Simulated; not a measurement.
# FeSnAg2S4, CAM-B3LYP: a self-consistent calculation at fixed positions

Program: an electronic-structure code (development build), plane waves with its own PAW datasets. The cell matches entry 1008963 of the Crystallography Open Database, at 0.995 times its volume per atom.

## Input

Lengths are in Å, energies in eV and positions fractional. Keys for the starting density, mixing and convergence are left out.

```yaml
crystal:
  lattice:
    - [0.0, 5.730428, 0.0]
    - [5.730428, 0.0, 0.0]
    - [2.865214, 2.865214, -5.470861]
  atoms:
    - { symbol: Fe, position: [0.0, 0.0, 0.0] }
    - { symbol: Sn, position: [0.5, 0.5, 0.0] }
    - { symbol: Ag, position: [0.25, 0.75, 0.5] }
    - { symbol: Ag, position: [0.75, 0.25, 0.5] }
    - { symbol: S, position: [0.377, 0.377, 0.736] }
    - { symbol: S, position: [0.623, 0.113, 0.264] }
    - { symbol: S, position: [0.887, 0.887, 0.736] }
    - { symbol: S, position: [0.113, 0.623, 0.264] }
kpoints:
  mp_grid: { grid: [2, 2, 2], shift: [0, 0, 0] }
magnetization:
  spin_polarized: false
scf:
  occupations: { method: fermi_dirac }
hamiltonian:
  pseudopotentials: { kind: paw }
  xc: cam_b3lyp
basis:
  ecutwfc: 420
```

## Result

The hybrid ran on the mesh above. Its free energy and density were then corrected to a 4×4×4 mesh, by adding the change that a BLYP run showed between the two meshes.

- Free energy: -29376.7162 eV per cell, -3672.0895 eV per atom (its zero depends on the PAW datasets)
- Valence electrons: 92
- k-points at the start of the run: 4
- Spin: not polarised

Electrons near each atom are the smooth valence density's integral over a sphere (radii in Å: Fe 1.40, Sn 1.40, Ag 1.40, S 1.32). The spheres may overlap, only waves up to 11 Å⁻¹ are summed, and the values aren't ionic charges.

| Atom | Electrons |
|---|---|
| Fe 1 | 15.24 |
| Sn 2 | 12.17 |
| Ag 3 | 18.33 |
| Ag 4 | 18.33 |
| S 5 | 5.42 |
| S 6 | 5.42 |
| S 7 | 5.42 |
| S 8 | 5.42 |

Long-wave Fourier components of the smooth valence density, as its integral over the cell times exp(-iG·r), in electrons:

| h k l | d, Å | Re | Im |
|---|---|---|---|
| 0 0 1 | 5.471 | -9.22 | 0.00 |
| 0 1 0 | 5.076 | 3.27 | 0.00 |
| 0 1 1 | 5.076 | 3.27 | 0.00 |
| 1 0 0 | 5.076 | 3.27 | 0.00 |
| 1 0 1 | 5.076 | 3.27 | 0.00 |
| 1 1 1 | 4.052 | -7.17 | 0.00 |
| 1 -1 0 | 4.052 | -7.17 | 0.00 |
| 1 1 0 | 3.256 | 47.2 | 12.0 |
| 1 1 2 | 3.256 | 47.2 | -12.0 |
| 1 -1 1 | 3.256 | 47.2 | 12.0 |
| 1 -1 -1 | 3.256 | 47.2 | -12.0 |
| 0 1 2 | 3.077 | 3.07 | 0.00 |
| 0 1 -1 | 3.077 | 3.07 | 0.00 |
| 1 0 2 | 3.077 | 3.07 | 0.00 |

This state isn't known to be the ground state.
